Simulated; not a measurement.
# Fe4Si2O8, PBE +U: a self-consistent calculation at fixed positions

Program: an electronic-structure code (development build), plane waves with its own PAW datasets. The cell matches entry 9005822 of the Crystallography Open Database, at 1.031 times its volume per atom.

## Input

Lengths are in Å, energies in eV and positions fractional. Keys for the starting density, mixing and convergence are left out.

```yaml
crystal:
  lattice:
    - [0.0, 4.16139529, 4.16139529]
    - [4.16139529, 0.0, 4.16139529]
    - [4.16139529, 4.16139529, 0.0]
  atoms:
    - { symbol: Fe, position: [0.625, 0.625, 0.625], spin: 4.0 }
    - { symbol: Fe, position: [0.125, 0.625, 0.625], spin: 4.0 }
    - { symbol: Fe, position: [0.625, 0.625, 0.125], spin: 4.0 }
    - { symbol: Fe, position: [0.625, 0.125, 0.625], spin: 4.0 }
    - { symbol: Si, position: [0.0, 0.0, 0.0] }
    - { symbol: Si, position: [0.25, 0.25, 0.25] }
    - { symbol: O, position: [0.3658, 0.3658, 0.3658] }
    - { symbol: O, position: [0.3474, 0.8842, 0.8842] }
    - { symbol: O, position: [0.3658, 0.3658, 0.9026] }
    - { symbol: O, position: [0.8842, 0.3474, 0.8842] }
    - { symbol: O, position: [0.9026, 0.3658, 0.3658] }
    - { symbol: O, position: [0.8842, 0.8842, 0.8842] }
    - { symbol: O, position: [0.3658, 0.9026, 0.3658] }
    - { symbol: O, position: [0.8842, 0.8842, 0.3474] }
kpoints:
  mp_grid: { grid: [4, 4, 4], shift: [0.0, 0.0, 0.0] }
magnetization:
  spin_polarized: true
scf:
  occupations: { method: fermi_dirac }
hamiltonian:
  pseudopotentials: { kind: paw }
  xc: pbe
  hubbard: { projectors: atomic, sites: [{ species: Fe, l: d, u_eff: 1.24 }] }
basis:
  ecutwfc: 420
```

## Result

- Free energy: -23734.4589 eV per cell, -1695.3185 eV per atom (its zero depends on the PAW datasets)
- Energy extrapolated to zero smearing: -23734.4323 eV per cell
- Valence electrons: 120
- k-points at the start of the run: 36 (the crystal's symmetry wasn't imposed)
- Spin: collinear
- Total spin moment of the cell: about 16.0 μB

Electrons near each atom are the smooth valence density's integral over a sphere (radii in Å: Fe 1.40, Si 1.40, O 0.95). The spheres may overlap, only waves up to 11 Å⁻¹ are summed, and the values aren't ionic charges. The spin moments are the program's own, from other spheres that don't overlap.

| Atom | Electrons | Spin moment, μB |
|---|---|---|
| Fe 1 | 15.38 | 3.44 |
| Fe 2 | 15.38 | 3.44 |
| Fe 3 | 15.38 | 3.44 |
| Fe 4 | 15.38 | 3.44 |
| Si 5 | 6.51 | 0.01 |
| Si 6 | 6.51 | 0.01 |
| O 7 | 5.82 | 0.12 |
| O 8 | 5.82 | 0.13 |
| O 9 | 5.82 | 0.12 |
| O 10 | 5.81 | 0.12 |
| O 11 | 5.82 | 0.13 |
| O 12 | 5.82 | 0.12 |
| O 13 | 5.81 | 0.12 |
| O 14 | 5.82 | 0.12 |

Long-wave Fourier components of the smooth valence density, as its integral over the cell times exp(-iG·r), in electrons:

| h k l | d, Å | Re | Im |
|---|---|---|---|
| 0 0 1 | 4.805 | -14.4 | 14.4 |
| 0 1 0 | 4.805 | -14.4 | 14.4 |
| 1 0 0 | 4.805 | -14.4 | 14.4 |
| 1 1 1 | 4.805 | -14.4 | -14.4 |
| 0 1 1 | 4.161 | 0.00 | -0.02 |
| 1 0 1 | 4.161 | 0.00 | 0.02 |
| 1 1 0 | 4.161 | 0.00 | 0.05 |
| 0 1 -1 | 2.943 | 2.22 | 0.00 |
| 1 0 -1 | 2.943 | 2.24 | 0.00 |
| 1 1 2 | 2.943 | 2.21 | 0.00 |
| 1 2 1 | 2.943 | 2.22 | 0.00 |
| 1 -1 0 | 2.943 | 2.26 | 0.00 |
| 2 1 1 | 2.943 | 2.24 | 0.00 |
| 0 1 2 | 2.509 | 15.5 | 15.5 |

This state isn't known to be the ground state.
